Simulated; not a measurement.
# LaB3Ir, r2SCAN: a self-consistent calculation at fixed positions

Program: an electronic-structure code (development build), plane waves with its own PAW datasets. The cell is a known structure type with other elements put in, at an estimated volume. It was generated, and needn't be a real material.

## Input

Lengths are in Å, energies in eV and positions fractional. Keys for the starting density, mixing and convergence are left out.

```yaml
crystal:
  lattice:
    - [0.0, 3.79136665, 0.0]
    - [3.79136665, 0.0, 0.0]
    - [1.89568283, 1.89568283, -4.35590572]
  atoms:
    - { symbol: La, position: [0.0, 0.0, 0.0] }
    - { symbol: B, position: [0.7615, 0.2615, 0.477] }
    - { symbol: B, position: [0.2615, 0.7615, 0.477] }
    - { symbol: Ir, position: [0.6553, 0.6553, 0.6894] }
    - { symbol: B, position: [0.4112, 0.4112, 0.1776] }
kpoints:
  mp_grid: { grid: [5, 5, 4], shift: [0.0, 0.0, 0.0] }
magnetization:
  spin_polarized: false
scf:
  occupations: { method: fermi_dirac, width: 0.0206 }
  lower_state_search: "off"
hamiltonian:
  pseudopotentials: { kind: paw }
  xc: r2scan
basis:
  ecutwfc: 500
```

## Result

- Free energy: -18682.6192 eV per cell, -3736.5238 eV per atom (its zero depends on the PAW datasets)
- Energy extrapolated to zero smearing: -18682.6171 eV per cell
- Valence electrons: 37
- k-points at the start of the run: 33
- Spin: not polarised

Electrons near each atom are the smooth valence density's integral over a sphere (radii in Å: La 1.40, B 1.15, Ir 1.40). The spheres may overlap, only waves up to 11 Å⁻¹ are summed, and the values aren't ionic charges.

| Atom | Electrons |
|---|---|
| La 1 | 8.49 |
| B 2 | 2.85 |
| B 3 | 2.85 |
| Ir 4 | 16.73 |
| B 5 | 2.71 |

Long-wave Fourier components of the smooth valence density, as its integral over the cell times exp(-iG·r), in electrons:

| h k l | d, Å | Re | Im |
|---|---|---|---|
| 0 0 1 | 4.356 | -1.33 | 9.63 |
| 0 1 0 | 3.476 | -2.70 | 8.57 |
| 0 1 1 | 3.476 | -2.70 | -8.56 |
| 1 0 0 | 3.476 | -2.70 | 8.57 |
| 1 0 1 | 3.476 | -2.70 | -8.56 |
| 1 1 1 | 2.681 | 10.9 | 0.00 |
| 1 -1 0 | 2.681 | 10.9 | 0.00 |
| 0 1 2 | 2.305 | 9.33 | -0.71 |
| 1 0 2 | 2.305 | 9.33 | -0.71 |
| 0 1 -1 | 2.305 | 9.33 | 0.71 |
| 1 0 -1 | 2.305 | 9.33 | 0.71 |
| 1 1 2 | 2.283 | 1.34 | 6.14 |
| 1 1 0 | 2.283 | 1.34 | -6.15 |
| 1 -1 1 | 2.283 | 1.34 | 6.13 |

This state isn't known to be the ground state.
